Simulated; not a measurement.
# Ca16O16, PBEsol +U: a self-consistent calculation at fixed positions

Program: an electronic-structure code (development build), plane waves with its own PAW datasets. The cell is a crystal's, with a point defect. It was generated, and needn't be a real material.

## Input

Lengths are in Å, energies in eV and positions fractional. Keys for the starting density, mixing and convergence are left out.

```yaml
crystal:
  lattice:
    - [-4.86431354, 4.86431354, 4.86431354]
    - [4.86431354, -4.86431354, 4.86431354]
    - [4.86431354, 4.86431354, -4.86431354]
  atoms:
    - { symbol: Ca, position: [0.985887463, 0.985887463, 0.0] }
    - { symbol: Ca, position: [0.985887463, 0.25, 0.735887463] }
    - { symbol: Ca, position: [0.0, 0.5, 0.5] }
    - { symbol: Ca, position: [0.0, 0.75, 0.25] }
    - { symbol: Ca, position: [0.25, 0.985887463, 0.735887463] }
    - { symbol: Ca, position: [0.25, 0.25, 0.5] }
    - { symbol: Ca, position: [0.25, 0.514112537, 0.264112537] }
    - { symbol: Ca, position: [0.25, 0.75, 0.0] }
    - { symbol: Ca, position: [0.5, 0.0, 0.5] }
    - { symbol: Ca, position: [0.514112537, 0.25, 0.264112537] }
    - { symbol: Ca, position: [0.514112537, 0.514112537, 0.0] }
    - { symbol: Ca, position: [0.5, 0.75, 0.75] }
    - { symbol: Ca, position: [0.75, 0.0, 0.25] }
    - { symbol: Ca, position: [0.75, 0.25, 0.0] }
    - { symbol: Ca, position: [0.75, 0.5, 0.75] }
    - { symbol: Ca, position: [0.75, 0.75, 0.5] }
    - { symbol: O, position: [0.5, 0.5, 0.5] }
    - { symbol: O, position: [0.5, 0.75, 0.25] }
    - { symbol: O, position: [0.5, 0.0, 0.0] }
    - { symbol: O, position: [0.5, 0.25, 0.75] }
    - { symbol: O, position: [0.75, 0.5, 0.25] }
    - { symbol: O, position: [0.75, 0.75, 0.0] }
    - { symbol: O, position: [0.75, 0.0, 0.75] }
    - { symbol: O, position: [0.75, 0.25, 0.5] }
    - { symbol: O, position: [0.0, 0.5, 0.0] }
    - { symbol: O, position: [0.0, 0.75, 0.75] }
    - { symbol: O, position: [0.0, 0.0, 0.5] }
    - { symbol: O, position: [0.0, 0.25, 0.25] }
    - { symbol: O, position: [0.25, 0.5, 0.75] }
    - { symbol: O, position: [0.25, 0.75, 0.5] }
    - { symbol: O, position: [0.25, 0.0, 0.25] }
    - { symbol: O, position: [0.25, 0.25, 0.0], spin: 1.0 }
kpoints:
  mp_grid: { grid: [3, 3, 3], shift: [0.0, 0.0, 0.0] }
magnetization:
  spin_polarized: true
scf:
  occupations: { method: fermi_dirac }
hamiltonian:
  pseudopotentials: { kind: paw }
  xc: pbesol
  hubbard:
    projectors: all-electron-ortho-atomic
    sites: [{ species: O, l: p, u_eff: 8.3 }]
basis:
  ecutwfc: 420
total_charge: 1
```

## Result

- Free energy: -37705.5493 eV per cell, -1178.2984 eV per atom (its zero depends on the PAW datasets)
- Energy extrapolated to zero smearing: -37705.5493 eV per cell
- Valence electrons: 255
- k-points at the start of the run: 14 (the crystal's symmetry wasn't imposed)
- Spin: collinear

Electrons near each atom are the smooth valence density's integral over a sphere (radii in Å: Ca 1.40, O 0.95). The spheres may overlap, only waves up to 11 Å⁻¹ are summed, and the values aren't ionic charges. The spin moments are the program's own, from other spheres that don't overlap.

| Atom | Electrons | Spin moment, μB |
|---|---|---|
| Ca 1 | 8.54 | 0.00 |
| Ca 2 | 8.54 | 0.00 |
| Ca 3 | 8.53 | 0.00 |
| Ca 4 | 8.53 | 0.00 |
| Ca 5 | 8.54 | 0.00 |
| Ca 6 | 8.53 | 0.00 |
| Ca 7 | 8.54 | 0.00 |
| Ca 8 | 8.53 | 0.00 |
| Ca 9 | 8.53 | 0.00 |
| Ca 10 | 8.54 | 0.00 |
| Ca 11 | 8.54 | 0.00 |
| Ca 12 | 8.53 | 0.00 |
| Ca 13 | 8.53 | 0.00 |
| Ca 14 | 8.53 | 0.00 |
| Ca 15 | 8.53 | 0.00 |
| Ca 16 | 8.53 | 0.00 |
| O 17 | 5.73 | 0.00 |
| O 18 | 5.73 | 0.00 |
| O 19 | 5.73 | 0.00 |
| O 20 | 5.73 | 0.00 |
| O 21 | 5.73 | 0.00 |
| O 22 | 5.76 | 0.00 |
| O 23 | 5.73 | 0.00 |
| O 24 | 5.76 | 0.00 |
| O 25 | 5.73 | 0.00 |
| O 26 | 5.73 | 0.00 |
| O 27 | 5.73 | 0.00 |
| O 28 | 5.73 | 0.00 |
| O 29 | 5.73 | 0.00 |
| O 30 | 5.76 | 0.00 |
| O 31 | 5.73 | 0.00 |
| O 32 | 5.44 | 0.89 |

Long-wave Fourier components of the smooth valence density, as its integral over the cell times exp(-iG·r), in electrons:

| h k l | d, Å | Re | Im |
|---|---|---|---|
| 0 0 1 | 6.879 | -3.28 | 0.00 |
| 0 1 0 | 6.879 | 0.00 | 3.32 |
| 0 1 -1 | 6.879 | 0.00 | 3.28 |
| 1 0 0 | 6.879 | 0.00 | 3.32 |
| 1 0 -1 | 6.879 | 0.00 | 3.28 |
| 1 -1 0 | 6.879 | -3.32 | 0.00 |
| 1 1 -1 | 4.864 | 0.23 | 0.00 |
| 1 -1 1 | 4.864 | -0.23 | 0.00 |
| 1 -1 -1 | 4.864 | -0.23 | 0.00 |
| 0 1 1 | 3.972 | 0.00 | 2.56 |
| 0 1 -2 | 3.972 | 0.00 | 2.43 |
| 0 2 -1 | 3.972 | 2.56 | 0.00 |
| 1 0 1 | 3.972 | 0.00 | 2.56 |
| 1 0 -2 | 3.972 | 0.00 | 2.43 |

This state isn't known to be the ground state.
